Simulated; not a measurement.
# S16Sc8Mn4, r2SCAN: a self-consistent calculation at fixed positions

Program: an electronic-structure code (development build), plane waves with its own PAW datasets. The cell is a slab in vacuum. It was generated, and needn't be a real material.

## Input

Lengths are in Å, energies in eV and positions fractional. Keys for the starting density, mixing and convergence are left out.

```yaml
crystal:
  lattice:
    - [7.687051, 0.0, 0.0]
    - [3.816056, 6.668252, 0.0]
    - [0.0, 0.0, 28.27188474]
  atoms:
    - { symbol: S, position: [0.43785, 0.491337, 0.41818285] }
    - { symbol: S, position: [0.728122, 0.81682, 0.64125819] }
    - { symbol: S, position: [0.791861, 0.309487, 0.30556178] }
    - { symbol: S, position: [0.073875, 0.699942, 0.51945219] }
    - { symbol: S, position: [0.916908, 0.458028, 0.42891447] }
    - { symbol: S, position: [0.206846, 0.795581, 0.63637802] }
    - { symbol: S, position: [0.906903, 0.00476, 0.41264146] }
    - { symbol: S, position: [0.218519, 0.353769, 0.63551418] }
    - { symbol: S, position: [0.471058, 0.971966, 0.41929185] }
    - { symbol: S, position: [0.790511, 0.307477, 0.63702265] }
    - { symbol: S, position: [0.780997, 0.758687, 0.31512095] }
    - { symbol: S, position: [0.109601, 0.153502, 0.52833499] }
    - { symbol: S, position: [0.328263, 0.278449, 0.30963941] }
    - { symbol: S, position: [0.605471, 0.696309, 0.52194852] }
    - { symbol: S, position: [0.288421, 0.799202, 0.30065205] }
    - { symbol: S, position: [0.638426, 0.138013, 0.52486595] }
    - { symbol: Sc, position: [0.80203, 0.81785, 0.472743] }
    - { symbol: Sc, position: [0.077057, 0.182622, 0.69934795] }
    - { symbol: Sc, position: [0.777586, 0.287462, 0.46247142] }
    - { symbol: Sc, position: [0.090422, 0.667563, 0.68754123] }
    - { symbol: Sc, position: [0.272583, 0.798616, 0.46788374] }
    - { symbol: Sc, position: [0.587055, 0.153072, 0.68640771] }
    - { symbol: Sc, position: [0.603287, 0.653251, 0.35796306] }
    - { symbol: Sc, position: [0.89881, 0.99322, 0.58408634] }
    - { symbol: Mn, position: [0.317329, 0.307821, 0.39581612] }
    - { symbol: Mn, position: [0.593235, 0.654658, 0.61028193] }
    - { symbol: Mn, position: [0.947388, 0.995843, 0.33939562] }
    - { symbol: Mn, position: [0.259514, 0.338753, 0.56123145] }
kpoints:
  mp_grid: { grid: [3, 3, 1], shift: [0.0, 0.0, 0.0] }
magnetization:
  spin_polarized: false
scf:
  occupations: { method: fermi_dirac, width: 0.0731 }
  lower_state_search: "off"
hamiltonian:
  pseudopotentials: { kind: paw }
  xc: r2scan
efield:
  axis: 3
  dipole_correction: true
basis:
  ecutwfc: 500
```

## Result

- Free energy: -47249.1730 eV per cell, -1687.4705 eV per atom (its zero depends on the PAW datasets)
- Energy extrapolated to zero smearing: -47248.9127 eV per cell
- Valence electrons: 244
- k-points at the start of the run: 5
- Spin: not polarised

Electrons near each atom are the smooth valence density's integral over a sphere (radii in Å: S 1.32, Sc 1.40, Mn 1.40). The spheres may overlap, only waves up to 11 Å⁻¹ are summed, and the values aren't ionic charges.

| Atom | Electrons |
|---|---|
| S 1 | 5.56 |
| S 2 | 5.45 |
| S 3 | 5.09 |
| S 4 | 5.52 |
| S 5 | 5.38 |
| S 6 | 5.48 |
| S 7 | 5.62 |
| S 8 | 5.48 |
| S 9 | 5.34 |
| S 10 | 5.36 |
| S 11 | 5.18 |
| S 12 | 5.23 |
| S 13 | 4.87 |
| S 14 | 5.29 |
| S 15 | 5.03 |
| S 16 | 5.43 |
| Sc 17 | 9.69 |
| Sc 18 | 9.21 |
| Sc 19 | 9.70 |
| Sc 20 | 9.63 |
| Sc 21 | 9.37 |
| Sc 22 | 9.25 |
| Sc 23 | 9.53 |
| Sc 24 | 9.47 |
| Mn 25 | 14.30 |
| Mn 26 | 14.25 |
| Mn 27 | 14.33 |
| Mn 28 | 14.23 |

Long-wave Fourier components of the smooth valence density, as its integral over the cell times exp(-iG·r), in electrons:

| h k l | d, Å | Re | Im |
|---|---|---|---|
| 0 0 1 | 28.272 | -173 | 2.09 |
| 0 0 2 | 14.136 | 33.0 | 0.14 |
| 0 0 3 | 9.424 | 49.3 | -4.76 |
| 0 0 4 | 7.068 | -33.5 | 7.05 |
| 1 0 0 | 6.672 | 8.68 | 6.26 |
| 0 1 0 | 6.668 | 7.82 | -2.65 |
| 1 1 0 | 6.648 | 7.84 | 12.1 |
| 1 0 1 | 6.493 | 2.90 | 0.58 |
| 1 0 -1 | 6.493 | -7.74 | -11.6 |
| 0 1 1 | 6.490 | 0.65 | -3.86 |
| 0 1 -1 | 6.490 | -6.54 | 3.44 |
| 1 1 1 | 6.472 | -8.92 | -17.5 |
| 1 1 -1 | 6.472 | 1.63 | -0.02 |
| 1 0 2 | 6.034 | -9.86 | -2.26 |

This state isn't known to be the ground state.
